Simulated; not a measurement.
# CuTi2P2O8, r2SCAN: a self-consistent calculation at fixed positions

Program: an electronic-structure code (development build), plane waves with its own PAW datasets. The cell is a known structure type with other elements put in, at an estimated volume. It was generated, and needn't be a real material.

## Input

Lengths are in Å, energies in eV and positions fractional. Keys for the starting density, mixing and convergence are left out.

```yaml
crystal:
  lattice:
    - [4.6362629, 0.0, 0.0]
    - [1.85081387, 5.06415747, 0.0]
    - [0.41572898, 1.72322064, 6.24825892]
  atoms:
    - { symbol: Cu, position: [0.0, 0.0, 0.0] }
    - { symbol: Ti, position: [0.2932, 0.28014, 0.31066] }
    - { symbol: Ti, position: [0.7068, 0.71986, 0.68934] }
    - { symbol: P, position: [0.37203, 0.3199, 0.78682] }
    - { symbol: P, position: [0.62797, 0.6801, 0.21318] }
    - { symbol: O, position: [0.798, 0.3928, 0.3243] }
    - { symbol: O, position: [0.202, 0.6072, 0.6757] }
    - { symbol: O, position: [0.311, 0.6921, 0.1636] }
    - { symbol: O, position: [0.689, 0.3079, 0.8364] }
    - { symbol: O, position: [0.2297, 0.2256, 0.9932] }
    - { symbol: O, position: [0.7703, 0.7744, 0.0068] }
    - { symbol: O, position: [0.3801, 0.1346, 0.6523] }
    - { symbol: O, position: [0.6199, 0.8654, 0.3477] }
kpoints:
  mp_grid: { grid: [4, 4, 3], shift: [0.0, 0.0, 0.0] }
magnetization:
  spin_polarized: false
scf:
  occupations: { method: fermi_dirac, width: 0.0151 }
  lower_state_search: "off"
hamiltonian:
  pseudopotentials: { kind: paw }
  xc: r2scan
basis:
  ecutwfc: 500
```

## Result

- Free energy: -17712.1278 eV per cell, -1362.4714 eV per atom (its zero depends on the PAW datasets)
- Energy extrapolated to zero smearing: -17712.1212 eV per cell
- Valence electrons: 101
- k-points at the start of the run: 26
- Spin: not polarised

Electrons near each atom are the smooth valence density's integral over a sphere (radii in Å: Cu 1.40, Ti 1.40, P 1.39, O 0.95). The spheres may overlap, only waves up to 11 Å⁻¹ are summed, and the values aren't ionic charges.

| Atom | Electrons |
|---|---|
| Cu 1 | 19.62 |
| Ti 2 | 10.76 |
| Ti 3 | 10.76 |
| P 4 | 10.95 |
| P 5 | 10.95 |
| O 6 | 6.00 |
| O 7 | 6.00 |
| O 8 | 6.03 |
| O 9 | 6.03 |
| O 10 | 6.05 |
| O 11 | 6.05 |
| O 12 | 6.02 |
| O 13 | 6.02 |

Long-wave Fourier components of the smooth valence density, as its integral over the cell times exp(-iG·r), in electrons:

| h k l | d, Å | Re | Im |
|---|---|---|---|
| 0 0 1 | 6.248 | 17.3 | 0.00 |
| 0 1 0 | 4.882 | 7.16 | 0.00 |
| 0 1 1 | 4.466 | 14.5 | 0.00 |
| 1 0 0 | 4.352 | 0.67 | 0.00 |
| 1 1 0 | 3.990 | -7.23 | 0.00 |
| 1 1 1 | 3.692 | 14.2 | 0.00 |
| 1 0 -1 | 3.626 | 23.9 | 0.00 |
| 1 0 1 | 3.519 | 13.6 | 0.00 |
| 0 1 -1 | 3.430 | 17.8 | 0.00 |
| 0 0 2 | 3.124 | -2.63 | 0.00 |
| 1 1 -1 | 3.108 | 24.4 | 0.00 |
| 0 1 2 | 3.021 | 40.3 | 0.00 |
| 1 -1 0 | 2.809 | 25.7 | 0.00 |
| 1 -1 -1 | 2.747 | 10.4 | 0.00 |

This state isn't known to be the ground state.
